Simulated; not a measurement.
# La2Ge4Si2W, r2SCAN with spin-orbit coupling: a self-consistent calculation at fixed positions

Program: an electronic-structure code (development build), plane waves with its own PAW datasets. The cell is a known structure type with other elements put in, at an estimated volume. It was generated, and needn't be a real material.

## Input

Lengths are in Å, energies in eV and positions fractional. Keys for the starting density, mixing and convergence are left out.

```yaml
crystal:
  lattice:
    - [4.240165, 0.0, 0.0]
    - [2.120083, -10.772425, 0.0]
    - [0.0, 0.0, -4.469446]
  atoms:
    - { symbol: La, position: [0.16537, 0.66926, 0.0] }
    - { symbol: La, position: [0.83463, 0.33074, 0.0] }
    - { symbol: Ge, position: [0.05651, 0.88698, 0.5] }
    - { symbol: Ge, position: [0.94349, 0.11302, 0.5] }
    - { symbol: Ge, position: [0.4433, 0.1134, 0.0] }
    - { symbol: Ge, position: [0.5567, 0.8866, 0.0] }
    - { symbol: Si, position: [0.28647, 0.42706, 0.5] }
    - { symbol: Si, position: [0.71353, 0.57294, 0.5] }
    - { symbol: W, position: [0.0, 0.0, 0.0] }
kpoints:
  mp_grid: { grid: [4, 2, 4], shift: [0.5, 0.0, 0.0] }
magnetization:
  noncollinear: true
  spin_orbit: true
scf:
  occupations: { method: fermi_dirac, width: 0.0609 }
hamiltonian:
  pseudopotentials: { kind: paw_fr }
  xc: r2scan
basis:
  ecutwfc: 500
```

## Result

- Free energy: -41354.4054 eV per cell, -4594.9339 eV per atom (its zero depends on the PAW datasets)
- Energy extrapolated to zero smearing: -41354.3810 eV per cell
- Valence electrons: 100
- k-points at the start of the run: 12
- Spin: spinor wavefunctions, with every site's spin moment under 0.01 μB

Electrons near each atom are the smooth valence density's integral over a sphere (radii in Å: La 1.40, Ge 1.40, Si 1.40, W 1.40). The spheres may overlap, only waves up to 11 Å⁻¹ are summed, and the values aren't ionic charges.

| Atom | Electrons |
|---|---|
| La 1 | 8.18 |
| La 2 | 8.18 |
| Ge 3 | 13.16 |
| Ge 4 | 13.16 |
| Ge 5 | 13.30 |
| Ge 6 | 13.30 |
| Si 7 | 3.09 |
| Si 8 | 3.09 |
| W 9 | 13.04 |

Long-wave Fourier components of the smooth valence density, as its integral over the cell times exp(-iG·r), in electrons:

| h k l | d, Å | Re | Im |
|---|---|---|---|
| 0 1 0 | 10.772 | 37.9 | 0.00 |
| 0 2 0 | 5.386 | 13.6 | 0.00 |
| 0 0 1 | 4.469 | 19.1 | 0.00 |
| 1 0 0 | 4.160 | 15.2 | 0.00 |
| 1 1 0 | 4.160 | 15.2 | 0.00 |
| 0 1 1 | 4.128 | 7.61 | 0.00 |
| 0 1 -1 | 4.128 | 7.61 | 0.00 |
| 1 2 0 | 3.651 | 0.83 | 0.00 |
| 1 -1 0 | 3.651 | 0.84 | 0.00 |
| 0 3 0 | 3.591 | -4.11 | 0.00 |
| 0 2 1 | 3.439 | 1.52 | 0.00 |
| 0 2 -1 | 3.439 | 1.52 | 0.00 |
| 1 0 1 | 3.045 | -24.5 | 0.00 |
| 1 0 -1 | 3.045 | -24.5 | 0.00 |

This state isn't known to be the ground state.
